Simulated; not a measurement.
# CoF2H2, r2SCAN0: a self-consistent calculation at fixed positions

Program: an electronic-structure code (development build), plane waves with its own PAW datasets. The cell is a known structure type with other elements put in, at an estimated volume. It was generated, and needn't be a real material.

## Input

Lengths are in Å, energies in eV and positions fractional. Keys for the starting density, mixing and convergence are left out.

```yaml
crystal:
  lattice:
    - [3.284569, 0.0, 0.0]
    - [-1.642285, 2.844522, 0.0]
    - [0.0, 0.0, 4.838405]
  atoms:
    - { symbol: Co, position: [0.0, 0.0, 0.0], spin: 3.0 }
    - { symbol: F, position: [0.3333, 0.6667, 0.2153] }
    - { symbol: F, position: [0.6667, 0.3333, 0.7847] }
    - { symbol: H, position: [0.3333, 0.6667, 0.4537] }
    - { symbol: H, position: [0.6667, 0.3333, 0.5463] }
kpoints:
  mp_grid: { grid: [6, 6, 4], shift: [0, 0, 0] }
magnetization:
  spin_polarized: true
scf:
  occupations: { method: cold, width: 0.2773 }
hamiltonian:
  pseudopotentials: { kind: paw }
  xc: r2scan0
basis:
  ecutwfc: 500
```

## Result

- Free energy: -6775.8967 eV per cell, -1355.1793 eV per atom (its zero depends on the PAW datasets)
- Energy extrapolated to zero smearing: -6775.8976 eV per cell
- Valence electrons: 33
- k-points at the start of the run: 47
- Spin: collinear
- Total spin moment of the cell: about 1.9 μB

Electrons near each atom are the smooth valence density's integral over a sphere (radii in Å: Co 1.39, F 0.96, H 0.66). The spheres may overlap, only waves up to 11 Å⁻¹ are summed, and the values aren't ionic charges. The spin moments are the program's own, from other spheres that don't overlap.

| Atom | Electrons | Spin moment, μB |
|---|---|---|
| Co 1 | 16.33 | 1.88 |
| F 2 | 6.80 | 0.01 |
| F 3 | 6.80 | 0.01 |
| H 4 | 0.63 | 0.00 |
| H 5 | 0.63 | 0.00 |

Long-wave Fourier components of the smooth valence density, as its integral over the cell times exp(-iG·r), in electrons:

| h k l | d, Å | Re | Im |
|---|---|---|---|
| 0 0 1 | 4.838 | 16.2 | 0.00 |
| 1 0 0 | 2.845 | 6.67 | 0.00 |
| 0 1 0 | 2.845 | 6.67 | 0.00 |
| 1 -1 0 | 2.845 | 6.66 | 0.00 |
| 1 0 1 | 2.452 | 2.42 | 0.00 |
| 1 0 -1 | 2.452 | 19.0 | 0.00 |
| 0 1 1 | 2.452 | 19.0 | 0.00 |
| 0 1 -1 | 2.452 | 2.42 | 0.00 |
| 1 -1 1 | 2.452 | 19.0 | 0.00 |
| 1 -1 -1 | 2.452 | 2.43 | 0.00 |
| 0 0 2 | 2.419 | 3.23 | 0.00 |
| 1 0 2 | 1.843 | 9.87 | 0.00 |
| 1 0 -2 | 1.843 | 14.6 | 0.00 |
| 0 1 2 | 1.843 | 14.6 | 0.00 |

This state isn't known to be the ground state. A hybrid can settle in a wrong state on a partly filled d or f shell, so these values are doubtful.
